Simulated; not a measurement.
# NaPb3, a composed functional: a self-consistent calculation at fixed positions

Program: an electronic-structure code (development build), plane waves with its own PAW datasets. The cell is a slab in vacuum. It was generated, and needn't be a real material.

## Input

Lengths are in Å, energies in eV and positions fractional. Keys for the starting density, mixing and convergence are left out.

```yaml
crystal:
  lattice:
    - [4.932623, 0.0, 0.0]
    - [-0.045973, 4.627959, 0.0]
    - [0.0, 0.0, 14.367838]
  atoms:
    - { symbol: Na, position: [0.043373, 0.079467, 0.242539] }
    - { symbol: Pb, position: [0.596122, 0.535176, 0.239918] }
    - { symbol: Pb, position: [0.075848, 0.519231, 0.070321] }
    - { symbol: Pb, position: [0.416788, 0.099809, 0.055767] }
kpoints:
  mp_grid: { grid: [4, 4, 1], shift: [0.5, 0.0, 0.0] }
magnetization:
  spin_polarized: false
scf:
  occupations: { method: fermi_dirac, width: 0.0853 }
  lower_state_search: "off"
hamiltonian:
  pseudopotentials: { kind: paw }
  xc: { exchange: r2scan, correlation: pbe }
basis:
  ecutwfc: 500
```

## Result

- Free energy: -37244.0353 eV per cell, -9311.0088 eV per atom (its zero depends on the PAW datasets)
- Energy extrapolated to zero smearing: -37244.0118 eV per cell
- Valence electrons: 51
- k-points at the start of the run: 8
- Spin: not polarised

Electrons near each atom are the smooth valence density's integral over a sphere (radii in Å: Na 1.40, Pb 1.40). The spheres may overlap, only waves up to 11 Å⁻¹ are summed, and the values aren't ionic charges.

| Atom | Electrons |
|---|---|
| Na 1 | 8.23 |
| Pb 2 | 11.94 |
| Pb 3 | 12.09 |
| Pb 4 | 12.06 |

Long-wave Fourier components of the smooth valence density, as the integral over the cell of the density times exp(-iG·r), in electrons:

| h k l | d, Å | Re | Im |
|---|---|---|---|
| 0 0 1 | 14.368 | 26.3 | -32.8 |
| 0 0 2 | 7.184 | -3.31 | -19.9 |
| 1 0 0 | 4.932 | -1.29 | -6.22 |
| 0 0 3 | 4.789 | 4.64 | -1.43 |
| 1 0 1 | 4.665 | -0.15 | -8.48 |
| 1 0 -1 | 4.665 | -0.30 | -9.46 |
| 0 1 0 | 4.628 | -5.44 | -6.16 |
| 0 1 1 | 4.405 | -4.52 | 0.34 |
| 0 1 -1 | 4.405 | 1.24 | -9.32 |
| 1 0 2 | 4.066 | -6.10 | -11.0 |
| 1 0 -2 | 4.066 | 5.98 | -8.94 |
| 0 1 2 | 3.890 | -0.08 | 0.78 |
| 0 1 -2 | 3.890 | 5.42 | -4.84 |
| 0 0 4 | 3.592 | 15.3 | -13.7 |

This state isn't known to be the ground state.
